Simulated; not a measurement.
# Se6Na6Cu6, PBE: a self-consistent calculation at fixed positions

Program: an electronic-structure code (development build), plane waves with its own PAW datasets. The cell is a slab in vacuum. It was generated, and needn't be a real material.

## Input

Lengths are in Å, energies in eV and positions fractional. Keys for the starting density, mixing and convergence are left out.

```yaml
crystal:
  lattice:
    - [4.18452, 0.0, 0.0]
    - [0.098511, -6.926988, 0.0]
    - [0.0, 0.0, 28.86543834]
  atoms:
    - { symbol: Se, position: [0.236254, 0.710466, 0.3204401] }
    - { symbol: Se, position: [0.252309, 0.748563, 0.46711959] }
    - { symbol: Se, position: [0.223063, 0.695019, 0.61424797] }
    - { symbol: Se, position: [0.747794, 0.281445, 0.3970028] }
    - { symbol: Se, position: [0.747347, 0.298709, 0.54191378] }
    - { symbol: Se, position: [0.760988, 0.266921, 0.67931884] }
    - { symbol: Na, position: [0.239655, 0.142745, 0.32184239] }
    - { symbol: Na, position: [0.264097, 0.134397, 0.46837663] }
    - { symbol: Na, position: [0.249516, 0.136122, 0.60599803] }
    - { symbol: Na, position: [0.748479, 0.860979, 0.39969457] }
    - { symbol: Na, position: [0.694647, 0.821324, 0.53497805] }
    - { symbol: Na, position: [0.85539, 0.826596, 0.67975614] }
    - { symbol: Cu, position: [0.748652, 0.496717, 0.31841509] }
    - { symbol: Cu, position: [0.736102, 0.502558, 0.4660024] }
    - { symbol: Cu, position: [0.708073, 0.475279, 0.61185983] }
    - { symbol: Cu, position: [0.221113, 0.479093, 0.40096088] }
    - { symbol: Cu, position: [0.214087, 0.524924, 0.53963921] }
    - { symbol: Cu, position: [0.240512, 0.525117, 0.68158491] }
kpoints:
  mp_grid: { grid: [4, 3, 1], shift: [0.0, 0.0, 0.0] }
magnetization:
  spin_polarized: false
scf:
  occupations: { method: fermi_dirac }
hamiltonian:
  pseudopotentials: { kind: paw }
  xc: pbe
basis:
  ecutwfc: 420
efield:
  axis: 3
  dipole_correction: true
```

## Result

- Free energy: -81491.1526 eV per cell, -4527.2863 eV per atom (its zero depends on the PAW datasets)
- Energy extrapolated to zero smearing: -81491.1263 eV per cell
- Valence electrons: 264
- k-points at the start of the run: 7
- Spin: not polarised

Electrons near each atom are the smooth valence density's integral over a sphere (radii in Å: Se 1.40, Na 1.40, Cu 1.40). The spheres may overlap, only waves up to 11 Å⁻¹ are summed, and the values aren't ionic charges.

| Atom | Electrons |
|---|---|
| Se 1 | 14.95 |
| Se 2 | 15.11 |
| Se 3 | 15.23 |
| Se 4 | 15.11 |
| Se 5 | 15.13 |
| Se 6 | 14.95 |
| Na 7 | 8.19 |
| Na 8 | 8.32 |
| Na 9 | 8.26 |
| Na 10 | 8.25 |
| Na 11 | 8.30 |
| Na 12 | 8.34 |
| Cu 13 | 18.23 |
| Cu 14 | 18.40 |
| Cu 15 | 18.61 |
| Cu 16 | 18.38 |
| Cu 17 | 18.45 |
| Cu 18 | 18.37 |

Long-wave Fourier components of the smooth valence density, as its integral over the cell times exp(-iG·r), in electrons:

| h k l | d, Å | Re | Im |
|---|---|---|---|
| 0 0 1 | 28.865 | -191 | 4.08 |
| 0 0 2 | 14.433 | 42.5 | -4.40 |
| 0 0 3 | 9.622 | 51.6 | 0.12 |
| 0 0 4 | 7.216 | -37.3 | 6.07 |
| 0 1 0 | 6.927 | -95.9 | 2.37 |
| 0 1 1 | 6.736 | 73.5 | -4.76 |
| 0 1 -1 | 6.736 | 64.2 | 2.14 |
| 0 1 2 | 6.245 | -14.2 | 5.84 |
| 0 1 -2 | 6.245 | -12.9 | -5.40 |
| 0 0 5 | 5.773 | -20.9 | -9.78 |
| 0 1 3 | 5.622 | -28.2 | -7.90 |
| 0 1 -3 | 5.622 | -13.6 | 2.71 |
| 0 1 4 | 4.997 | 20.9 | 10.8 |
| 0 1 -4 | 4.997 | 9.06 | 5.93 |

This state isn't known to be the ground state.
